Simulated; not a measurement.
# Pt4Se8, PBE: a self-consistent calculation at fixed positions

Program: an electronic-structure code (development build), plane waves with its own PAW datasets. The cell is disordered. It was generated, and needn't be a real material.

## Input

Lengths are in Å, energies in eV and positions fractional. Keys for the starting density, mixing and convergence are left out.

```yaml
crystal:
  lattice:
    - [6.577334, -1.555482, -0.795014]
    - [-0.794831, 5.930806, -0.386464]
    - [-0.413386, 0.950743, 7.782654]
  atoms:
    - { symbol: Pt, position: [0.062288, 0.719776, 0.203124] }
    - { symbol: Pt, position: [0.1709, 0.26387, 0.191466] }
    - { symbol: Pt, position: [0.081373, 0.012975, 0.538703] }
    - { symbol: Pt, position: [0.477699, 0.932024, 0.917863] }
    - { symbol: Se, position: [0.810923, 0.715782, 0.781348] }
    - { symbol: Se, position: [0.813893, 0.196057, 0.715174] }
    - { symbol: Se, position: [0.460814, 0.923026, 0.46381] }
    - { symbol: Se, position: [0.460365, 0.420179, 0.93458] }
    - { symbol: Se, position: [0.193209, 0.558716, 0.650652] }
    - { symbol: Se, position: [0.494208, 0.402985, 0.522765] }
    - { symbol: Se, position: [0.690381, 0.258542, 0.233881] }
    - { symbol: Se, position: [0.633503, 0.710122, 0.242004] }
kpoints:
  mp_grid: { grid: [3, 3, 3], shift: [0.0, 0.0, 0.0] }
magnetization:
  spin_polarized: false
scf:
  occupations: { method: fermi_dirac }
  lower_state_search: "off"
hamiltonian:
  pseudopotentials: { kind: paw }
  xc: pbe
basis:
  ecutwfc: 420
```

## Result

- Free energy: -93834.7476 eV per cell, -7819.5623 eV per atom (its zero depends on the PAW datasets)
- Energy extrapolated to zero smearing: -93834.5472 eV per cell
- Valence electrons: 200
- k-points at the start of the run: 14
- Spin: not polarised

Electrons near each atom are the smooth valence density's integral over a sphere (radii in Å: Pt 1.40, Se 1.40). The spheres may overlap, only waves up to 11 Å⁻¹ are summed, and the values aren't ionic charges.

| Atom | Electrons |
|---|---|
| Pt 1 | 16.50 |
| Pt 2 | 16.51 |
| Pt 3 | 16.54 |
| Pt 4 | 16.53 |
| Se 5 | 14.63 |
| Se 6 | 14.65 |
| Se 7 | 14.67 |
| Se 8 | 14.64 |
| Se 9 | 14.62 |
| Se 10 | 14.67 |
| Se 11 | 14.64 |
| Se 12 | 14.63 |

Long-wave Fourier components of the smooth valence density, as its integral over the cell times exp(-iG·r), in electrons:

| h k l | d, Å | Re | Im |
|---|---|---|---|
| 0 0 1 | 7.702 | -13.2 | -2.91 |
| 1 0 0 | 6.274 | -20.6 | -0.43 |
| 0 1 0 | 5.624 | -1.84 | 1.76 |
| 1 0 -1 | 5.373 | -2.77 | 8.87 |
| 1 -1 0 | 5.153 | 6.77 | -1.46 |
| 1 -1 -1 | 4.607 | 9.81 | 3.62 |
| 0 1 -1 | 4.553 | -7.27 | 2.36 |
| 0 1 1 | 4.532 | -11.7 | 2.96 |
| 1 0 1 | 4.477 | -13.4 | 8.40 |
| 1 -1 1 | 4.019 | -9.98 | -2.90 |
| 0 0 2 | 3.851 | -21.8 | -15.8 |
| 1 1 0 | 3.618 | 5.21 | 8.02 |
| 1 0 -2 | 3.590 | -22.7 | 3.23 |
| 1 1 -1 | 3.422 | -8.00 | -3.57 |

This state isn't known to be the ground state.
